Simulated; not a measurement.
# RbTaO3, B3LYP: a self-consistent calculation at fixed positions

Program: an electronic-structure code (development build), plane waves with its own PAW datasets. The cell is a known structure type with other elements put in, at an estimated volume. It was generated, and needn't be a real material.

## Input

Lengths are in Å, energies in eV and positions fractional. Keys for the starting density, mixing and convergence are left out.

```yaml
crystal:
  lattice:
    - [-4.012282, 0.0, 0.0]
    - [0.0, -2.926292, 2.947221]
    - [0.0, 2.926292, 2.947221]
  atoms:
    - { symbol: Rb, position: [0.0, 0.0, 0.0] }
    - { symbol: Ta, position: [0.5, 0.5206, 0.5206] }
    - { symbol: O, position: [0.0, 0.4644, 0.4644] }
    - { symbol: O, position: [0.5, 0.9632, 0.4906] }
    - { symbol: O, position: [0.5, 0.4906, 0.9632] }
kpoints:
  mp_grid: { grid: [3, 3, 3], shift: [0, 0, 0] }
magnetization:
  spin_polarized: false
scf:
  occupations: { method: fermi_dirac, width: 0.0862 }
hamiltonian:
  pseudopotentials: { kind: paw }
  xc: b3lyp
basis:
  ecutwfc: 420
```

## Result

The hybrid ran on the mesh above. Its free energy and density were then corrected to a 5×4×4 mesh, by adding the change that a BLYP run showed between the two meshes.

- Free energy: -14937.9751 eV per cell, -2987.5950 eV per atom (its zero depends on the PAW datasets)
- Valence electrons: 40
- k-points at the start of the run: 8
- Spin: not polarised

Electrons near each atom are the smooth valence density's integral over a sphere (radii in Å: Rb 1.40, Ta 1.40, O 0.95). The spheres may overlap, only waves up to 11 Å⁻¹ are summed, and the values aren't ionic charges.

| Atom | Electrons |
|---|---|
| Rb 1 | 7.57 |
| Ta 2 | 11.79 |
| O 3 | 5.79 |
| O 4 | 5.81 |
| O 5 | 5.81 |

Long-wave Fourier components of the smooth valence density, as the integral over the cell of the density times exp(-iG·r), in electrons:

| h k l | d, Å | Re | Im |
|---|---|---|---|
| 0 0 1 | 4.153 | -7.87 | 0.87 |
| 0 1 0 | 4.153 | -7.87 | 0.87 |
| 1 0 0 | 4.012 | -7.78 | 0.00 |
| 0 1 1 | 2.947 | 5.56 | -2.32 |
| 0 1 -1 | 2.926 | 5.87 | 0.00 |
| 1 0 1 | 2.886 | 5.77 | -2.59 |
| 1 0 -1 | 2.886 | 5.77 | 2.59 |
| 1 1 0 | 2.886 | 5.77 | -2.59 |
| 1 -1 0 | 2.886 | 5.77 | 2.59 |
| 1 1 1 | 2.375 | 8.90 | 5.08 |
| 1 -1 -1 | 2.375 | 8.90 | -5.08 |
| 1 1 -1 | 2.364 | 9.27 | 0.00 |
| 1 -1 1 | 2.364 | 9.27 | 0.00 |
| 0 0 2 | 2.077 | 14.7 | 2.32 |

This state isn't known to be the ground state.
